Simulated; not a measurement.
# NaBr6YCs2, a composed functional: a self-consistent calculation at fixed positions

Program: an electronic-structure code (development build), plane waves with its own PAW datasets. The cell is strained, with displaced atoms. It was generated, and needn't be a real material.

## Input

Lengths are in Å, energies in eV and positions fractional. Keys for the starting density, mixing and convergence are left out.

```yaml
crystal:
  lattice:
    - [-0.000194, 5.71128, 5.584173]
    - [5.551364, 0.020117, 5.563863]
    - [5.497261, 5.636867, 0.074219]
  atoms:
    - { symbol: Na, position: [0.497509, 0.488998, 0.501546] }
    - { symbol: Br, position: [0.764687, 0.242382, 0.235872] }
    - { symbol: Br, position: [0.258357, 0.753546, 0.25696] }
    - { symbol: Br, position: [0.24161, 0.744724, 0.777136] }
    - { symbol: Br, position: [0.758318, 0.249445, 0.749452] }
    - { symbol: Br, position: [0.249564, 0.257477, 0.756131] }
    - { symbol: Br, position: [0.74833, 0.767902, 0.238917] }
    - { symbol: "Y", position: [0.015557, 0.995939, 0.010007] }
    - { symbol: Cs, position: [0.236846, 0.261868, 0.240166] }
    - { symbol: Cs, position: [0.756366, 0.756183, 0.743512] }
kpoints:
  mp_grid: { grid: [3, 3, 3], shift: [0.5, 0.0, 0.5] }
magnetization:
  spin_polarized: false
scf:
  occupations: { method: fermi_dirac }
  lower_state_search: "off"
hamiltonian:
  pseudopotentials: { kind: paw }
  xc:
    exchange: { pbe: { weight: 1.0, kappa: 0.788, mu: 0.1988 } }
    correlation: pbesol
basis:
  ecutwfc: 420
```

## Result

- Free energy: -33339.9345 eV per cell, -3333.9934 eV per atom (its zero depends on the PAW datasets)
- Energy extrapolated to zero smearing: -33339.9345 eV per cell
- Valence electrons: 80
- k-points at the start of the run: 14
- Spin: not polarised

Electrons near each atom are the smooth valence density's integral over a sphere (radii in Å: Na 1.40, Br 1.40, Y 1.40, Cs 1.40). The spheres may overlap, only waves up to 11 Å⁻¹ are summed, and the values aren't ionic charges.

| Atom | Electrons |
|---|---|
| Na 1 | 8.34 |
| Br 2 | 6.17 |
| Br 3 | 6.13 |
| Br 4 | 6.14 |
| Br 5 | 6.10 |
| Br 6 | 6.15 |
| Br 7 | 6.13 |
| Y 8 | 8.88 |
| Cs 9 | 6.67 |
| Cs 10 | 6.67 |

Long-wave Fourier components of the smooth valence density, as its integral over the cell times exp(-iG·r), in electrons:

| h k l | d, Å | Re | Im |
|---|---|---|---|
| 1 1 1 | 6.473 | -0.02 | -1.70 |
| 1 0 0 | 6.471 | 2.34 | -0.94 |
| 0 1 0 | 6.442 | 1.13 | -0.36 |
| 0 0 1 | 6.359 | 2.70 | -0.48 |
| 1 0 1 | 5.663 | 14.7 | -1.84 |
| 1 1 0 | 5.536 | 14.7 | 0.87 |
| 0 1 1 | 5.524 | 14.8 | -0.80 |
| 2 1 1 | 3.993 | 14.5 | 0.70 |
| 1 -1 0 | 3.974 | 14.5 | 1.13 |
| 1 1 2 | 3.935 | 14.6 | 0.79 |
| 1 2 1 | 3.930 | 14.5 | 0.18 |
| 0 1 -1 | 3.926 | 14.4 | 1.60 |
| 1 0 -1 | 3.891 | 14.6 | -0.68 |
| 2 0 1 | 3.422 | -2.35 | -1.82 |

This state isn't known to be the ground state.
